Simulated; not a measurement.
# NOI, r2SCAN50: a self-consistent calculation at fixed positions

Program: an electronic-structure code (development build), plane waves with its own PAW datasets. The system is an isolated atom, molecule or cluster in a periodic box.

## Input

Lengths are in Å, energies in eV and positions fractional. Keys for the starting density, mixing and convergence are left out.

```yaml
crystal:
  lattice:
    - [8.940364, 0.0, 0.0]
    - [0.0, 8.519432, 0.0]
    - [0.0, 0.0, 9.147062]
  atoms:
    - { symbol: "N", position: [0.581987073, 0.43913729, 0.485181832] }
    - { symbol: O, position: [0.592509139, 0.427624371, 0.601717317] }
    - { symbol: I, position: [0.407490861, 0.572375629, 0.398282683] }
kpoints:
  mp_grid: { grid: [1, 1, 1], shift: [0, 0, 0] }
magnetization:
  spin_polarized: false
scf:
  occupations: { method: fermi_dirac }
hamiltonian:
  pseudopotentials: { kind: paw }
  xc: r2scan50
basis:
  ecutwfc: 500
```

## Result

- Free energy: -8475.7313 eV per cell, -2825.2438 eV per atom (its zero depends on the PAW datasets)
- Valence electrons: 28
- k-points at the start of the run: 1
- Spin: not polarised

Electrons near each atom are the smooth valence density's integral over a sphere (radii in Å: N 1.02, O 0.95, I 1.40). The spheres may overlap, only waves up to 11 Å⁻¹ are summed, and the values aren't ionic charges.

| Atom | Electrons |
|---|---|
| N 1 | 6.00 |
| O 2 | 6.31 |
| I 3 | 15.18 |

Long-wave Fourier components of the smooth valence density, as its integral over the cell times exp(-iG·r), in electrons:

| h k l | d, Å | Re | Im |
|---|---|---|---|
| 0 0 1 | 9.147 | -22.0 | -6.55 |
| 1 0 0 | 8.940 | -22.2 | -3.30 |
| 0 1 0 | 8.519 | -23.6 | 2.69 |
| 1 0 1 | 6.394 | 11.1 | 7.09 |
| 1 0 -1 | 6.394 | 23.9 | -3.09 |
| 0 1 1 | 6.234 | 23.8 | 3.74 |
| 0 1 -1 | 6.234 | 13.6 | -7.07 |
| 1 1 0 | 6.168 | 24.5 | 0.57 |
| 1 -1 0 | 6.168 | 13.1 | 4.63 |
| 1 1 1 | 5.114 | -18.0 | -5.77 |
| 1 1 -1 | 5.114 | -20.8 | 5.15 |
| 1 -1 1 | 5.114 | -0.83 | -5.72 |
| 1 -1 -1 | 5.114 | -19.9 | 0.18 |
| 0 0 2 | 4.574 | 9.16 | 8.56 |

This state isn't known to be the ground state.
